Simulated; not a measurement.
# Si2BaTa2, r2SCAN: a self-consistent calculation at fixed positions

Program: an electronic-structure code (development build), plane waves with its own PAW datasets. The cell is a known structure type with other elements put in, then strained and with its atoms displaced. It was generated, and needn't be a real material.

## Input

Lengths are in Å, energies in eV and positions fractional. Keys for the starting density, mixing and convergence are left out.

```yaml
crystal:
  lattice:
    - [-0.018798, 4.199457, -0.060325]
    - [4.30522, -0.018798, 0.006779]
    - [2.132315, 2.18729, -6.796675]
  atoms:
    - { symbol: Si, position: [0.382899, 0.391464, 0.265356] }
    - { symbol: Si, position: [0.655017, 0.652604, 0.710004] }
    - { symbol: Ba, position: [0.991572, 0.987981, 0.003069] }
    - { symbol: Ta, position: [0.755112, 0.239634, 0.501298] }
    - { symbol: Ta, position: [0.228182, 0.765583, 0.503046] }
kpoints:
  mp_grid: { grid: [5, 5, 3], shift: [0.0, 0.0, 0.0] }
magnetization:
  spin_polarized: false
scf:
  occupations: { method: methfessel_paxton, width: 0.0136 }
  lower_state_search: "off"
hamiltonian:
  pseudopotentials: { kind: paw }
  xc: r2scan
basis:
  ecutwfc: 500
```

## Result

- Free energy: -27132.2542 eV per cell, -5426.4508 eV per atom (its zero depends on the PAW datasets)
- Energy extrapolated to zero smearing: -27132.2541 eV per cell
- Valence electrons: 44
- k-points at the start of the run: 38
- Spin: not polarised

Electrons near each atom are the smooth valence density's integral over a sphere (radii in Å: Si 1.40, Ba 1.40, Ta 1.40). The spheres may overlap, only waves up to 11 Å⁻¹ are summed, and the values aren't ionic charges.

| Atom | Electrons |
|---|---|
| Si 1 | 3.46 |
| Si 2 | 3.68 |
| Ba 3 | 7.37 |
| Ta 4 | 11.19 |
| Ta 5 | 11.22 |

Long-wave Fourier components of the smooth valence density, as its integral over the cell times exp(-iG·r), in electrons:

| h k l | d, Å | Re | Im |
|---|---|---|---|
| 0 0 1 | 6.768 | -15.8 | 0.06 |
| 0 1 0 | 4.106 | 3.97 | 0.78 |
| 0 1 1 | 4.099 | 1.26 | 0.51 |
| 1 0 1 | 4.043 | 1.30 | 0.24 |
| 1 0 0 | 3.978 | 4.07 | 0.66 |
| 0 0 2 | 3.384 | 16.2 | -1.06 |
| 0 1 -1 | 3.119 | 4.58 | -0.13 |
| 1 0 2 | 3.118 | 6.85 | 0.16 |
| 0 1 2 | 3.110 | 7.10 | 0.13 |
| 1 0 -1 | 3.030 | 4.11 | -0.26 |
| 1 -1 0 | 3.019 | -7.10 | -0.94 |
| 1 1 1 | 2.993 | -7.37 | -0.38 |
| 1 -1 1 | 2.781 | 14.3 | 0.51 |
| 1 1 2 | 2.756 | 14.1 | 0.44 |

This state isn't known to be the ground state.
